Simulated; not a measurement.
# O4Zr2, PBE: a self-consistent calculation at fixed positions

Program: an electronic-structure code (development build), plane waves with its own PAW datasets. The cell matches entry 1525705 of the Crystallography Open Database, at 1.000 times its volume per atom.

## Input

Lengths are in Å, energies in eV and positions fractional. Keys for the starting density, mixing and convergence are left out.

```yaml
crystal:
  lattice:
    - [3.5781, 0.0, 0.0]
    - [0.0, 3.5781, 0.0]
    - [0.0, 0.0, 5.1623]
  atoms:
    - { symbol: O, position: [0.0, 0.5, 0.0484] }
    - { symbol: O, position: [0.0, 0.5, 0.5484] }
    - { symbol: O, position: [0.5, 0.0, 0.4516] }
    - { symbol: O, position: [0.5, 0.0, 0.9516] }
    - { symbol: Zr, position: [0.0, 0.0, 0.0] }
    - { symbol: Zr, position: [0.5, 0.5, 0.5] }
kpoints:
  mp_grid: { grid: [5, 5, 4], shift: [0.5, 0.5, 0.5] }
magnetization:
  spin_polarized: false
scf:
  occupations: { method: fermi_dirac }
  lower_state_search: "off"
hamiltonian:
  pseudopotentials: { kind: paw }
  xc: pbe
basis:
  ecutwfc: 420
```

## Result

- Free energy: -10637.8860 eV per cell, -1772.9810 eV per atom (its zero depends on the PAW datasets)
- Energy extrapolated to zero smearing: -10637.8860 eV per cell
- Valence electrons: 48
- k-points at the start of the run: 12
- Spin: not polarised

Electrons near each atom are the smooth valence density's integral over a sphere (radii in Å: O 0.95, Zr 1.40). The spheres may overlap, only waves up to 11 Å⁻¹ are summed, and the values aren't ionic charges.

| Atom | Electrons |
|---|---|
| O 1 | 6.03 |
| O 2 | 6.03 |
| O 3 | 6.03 |
| O 4 | 6.03 |
| Zr 5 | 12.04 |
| Zr 6 | 12.04 |

Long-wave Fourier components of the smooth valence density, as its integral over the cell times exp(-iG·r), in electrons:

| h k l | d, Å | Re | Im |
|---|---|---|---|
| 0 1 1 | 2.941 | 11.6 | 0.00 |
| 0 1 -1 | 2.941 | 11.6 | 0.00 |
| 1 0 1 | 2.941 | 11.6 | 0.00 |
| 1 0 -1 | 2.941 | 11.6 | 0.00 |
| 0 0 2 | 2.581 | 23.9 | 0.00 |
| 1 1 0 | 2.530 | -6.65 | 0.00 |
| 1 -1 0 | 2.530 | -6.65 | 0.00 |
| 0 1 2 | 2.093 | 0.00 | 7.57 |
| 0 1 -2 | 2.093 | 0.00 | -7.57 |
| 1 0 2 | 2.093 | 0.00 | -7.57 |
| 1 0 -2 | 2.093 | 0.00 | 7.57 |
| 1 1 2 | 1.807 | -3.49 | 0.00 |
| 1 1 -2 | 1.807 | -3.49 | 0.00 |
| 1 -1 2 | 1.807 | -3.49 | 0.00 |

This state isn't known to be the ground state.
